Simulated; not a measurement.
# Co4Se8, r2SCAN: a self-consistent calculation at fixed positions

Program: an electronic-structure code (development build), plane waves with its own PAW datasets. The cell is strained, with displaced atoms. It was generated, and needn't be a real material.

## Input

Lengths are in Å, energies in eV and positions fractional. Keys for the starting density, mixing and convergence are left out.

```yaml
crystal:
  lattice:
    - [5.547169, -0.031081, -0.064349]
    - [-0.031081, 5.574599, -0.065117]
    - [-0.064349, -0.065117, 5.970663]
  atoms:
    - { symbol: Co, position: [0.002199, 0.013505, 0.98271] }
    - { symbol: Co, position: [0.499339, 0.010653, 0.512181] }
    - { symbol: Co, position: [0.50189, 0.491781, 0.007648] }
    - { symbol: Co, position: [0.989694, 0.484852, 0.516536] }
    - { symbol: Se, position: [0.389303, 0.387782, 0.391546] }
    - { symbol: Se, position: [0.099859, 0.61601, 0.877739] }
    - { symbol: Se, position: [0.881282, 0.129591, 0.618038] }
    - { symbol: Se, position: [0.615166, 0.847993, 0.112603] }
    - { symbol: Se, position: [0.634924, 0.60576, 0.631021] }
    - { symbol: Se, position: [0.886905, 0.367228, 0.120246] }
    - { symbol: Se, position: [0.110524, 0.869791, 0.389816] }
    - { symbol: Se, position: [0.394817, 0.107573, 0.851038] }
kpoints:
  mp_grid: { grid: [3, 3, 3], shift: [0.0, 0.0, 0.0] }
magnetization:
  spin_polarized: false
scf:
  occupations: { method: cold, width: 0.0277 }
  lower_state_search: "off"
hamiltonian:
  pseudopotentials: { kind: paw }
  xc: r2scan
basis:
  ecutwfc: 500
```

## Result

- Free energy: -64352.0988 eV per cell, -5362.6749 eV per atom (its zero depends on the PAW datasets)
- Energy extrapolated to zero smearing: -64352.0985 eV per cell
- Valence electrons: 196
- k-points at the start of the run: 14
- Spin: not polarised

Electrons near each atom are the smooth valence density's integral over a sphere (radii in Å: Co 1.39, Se 1.40). The spheres may overlap, only waves up to 11 Å⁻¹ are summed, and the values aren't ionic charges.

| Atom | Electrons |
|---|---|
| Co 1 | 17.10 |
| Co 2 | 17.26 |
| Co 3 | 17.25 |
| Co 4 | 17.45 |
| Se 5 | 15.36 |
| Se 6 | 15.30 |
| Se 7 | 15.50 |
| Se 8 | 15.33 |
| Se 9 | 15.40 |
| Se 10 | 15.38 |
| Se 11 | 15.24 |
| Se 12 | 15.38 |

Long-wave Fourier components of the smooth valence density, as the integral over the cell of the density times exp(-iG·r), in electrons:

| h k l | d, Å | Re | Im |
|---|---|---|---|
| 0 0 1 | 5.968 | -2.28 | 8.09 |
| 0 1 0 | 5.573 | -3.30 | -3.37 |
| 1 0 0 | 5.546 | 1.38 | 4.55 |
| 0 1 -1 | 4.120 | -2.91 | 0.09 |
| 1 0 -1 | 4.109 | 0.65 | -0.03 |
| 0 1 1 | 4.028 | 1.83 | 6.91 |
| 1 0 1 | 4.018 | -0.47 | 2.64 |
| 1 -1 0 | 3.954 | -0.78 | -2.31 |
| 1 1 0 | 3.909 | 0.18 | -4.63 |
| 1 1 -1 | 3.319 | 16.3 | 2.12 |
| 1 -1 1 | 3.296 | 22.8 | 0.81 |
| 1 -1 -1 | 3.296 | 13.9 | 8.75 |
| 1 1 1 | 3.223 | 15.8 | -8.43 |
| 0 0 2 | 2.984 | 53.6 | -3.75 |

This state isn't known to be the ground state. Spin polarisation was switched off, and a magnetic state may lie much lower.
